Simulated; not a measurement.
# Ba2MnTeO6, a composed functional: a self-consistent calculation at fixed positions

Program: an electronic-structure code (development build), plane waves with its own PAW datasets. The cell is disordered. It was generated, and needn't be a real material.

## Input

Lengths are in Å, energies in eV and positions fractional. Keys for the starting density, mixing and convergence are left out.

```yaml
crystal:
  lattice:
    - [6.671568, -0.52021, -0.354661]
    - [0.85333, 4.129939, 0.228597]
    - [0.857933, -1.528807, 5.341599]
  atoms:
    - { symbol: Ba, position: [0.775206, 0.004159, 0.990032] }
    - { symbol: Ba, position: [0.093459, 0.51688, 0.294154] }
    - { symbol: Mn, position: [0.356443, 0.110148, 0.818194] }
    - { symbol: Te, position: [0.512205, 0.394806, 0.474371] }
    - { symbol: O, position: [0.69965, 0.757512, 0.389637] }
    - { symbol: O, position: [0.835438, 0.438669, 0.671068] }
    - { symbol: O, position: [0.383506, 0.677946, 0.98508] }
    - { symbol: O, position: [0.276023, 0.019788, 0.452366] }
    - { symbol: O, position: [0.068344, 0.375596, 0.770608] }
    - { symbol: O, position: [0.143834, 0.76721, 0.746746] }
kpoints:
  mp_grid: { grid: [3, 5, 4], shift: [0.5, 0.0, 0.0] }
magnetization:
  spin_polarized: false
scf:
  occupations: { method: fermi_dirac, width: 0.0604 }
  lower_state_search: "off"
hamiltonian:
  pseudopotentials: { kind: paw }
  xc: { exchange: r2scan, correlation: pbesol }
basis:
  ecutwfc: 500
```

## Result

- Free energy: -26269.4127 eV per cell, -2626.9413 eV per atom (its zero depends on the PAW datasets)
- Energy extrapolated to zero smearing: -26269.3725 eV per cell
- Valence electrons: 87
- k-points at the start of the run: 31
- Spin: not polarised

Electrons near each atom are the smooth valence density's integral over a sphere (radii in Å: Ba 1.40, Mn 1.40, Te 1.40, O 0.95). The spheres may overlap, only waves up to 11 Å⁻¹ are summed, and the values aren't ionic charges.

| Atom | Electrons |
|---|---|
| Ba 1 | 7.42 |
| Ba 2 | 7.47 |
| Mn 3 | 14.24 |
| Te 4 | 13.94 |
| O 5 | 5.59 |
| O 6 | 5.49 |
| O 7 | 5.49 |
| O 8 | 5.55 |
| O 9 | 5.46 |
| O 10 | 5.48 |

Long-wave Fourier components of the smooth valence density, as the integral over the cell of the density times exp(-iG·r), in electrons:

| h k l | d, Å | Re | Im |
|---|---|---|---|
| 1 0 0 | 6.577 | -10.2 | -12.3 |
| 0 0 1 | 5.465 | -8.78 | 14.7 |
| 1 0 1 | 4.549 | 15.5 | -1.36 |
| 0 1 0 | 4.106 | -4.60 | -5.36 |
| 1 0 -1 | 3.926 | -4.46 | -5.56 |
| 1 1 0 | 3.741 | -7.81 | -0.56 |
| 0 1 -1 | 3.655 | 3.58 | -0.67 |
| 2 0 0 | 3.288 | -3.06 | 6.07 |
| 1 -1 0 | 3.271 | -1.11 | -12.0 |
| 1 1 -1 | 3.240 | -8.29 | 7.22 |
| 1 -1 1 | 3.152 | 2.53 | 6.37 |
| 2 0 1 | 3.023 | -15.1 | 8.75 |
| 0 1 1 | 3.004 | 17.9 | 8.42 |
| 1 1 1 | 2.954 | 3.67 | -3.26 |

This state isn't known to be the ground state. Spin polarisation was switched off, and a magnetic state may lie much lower.
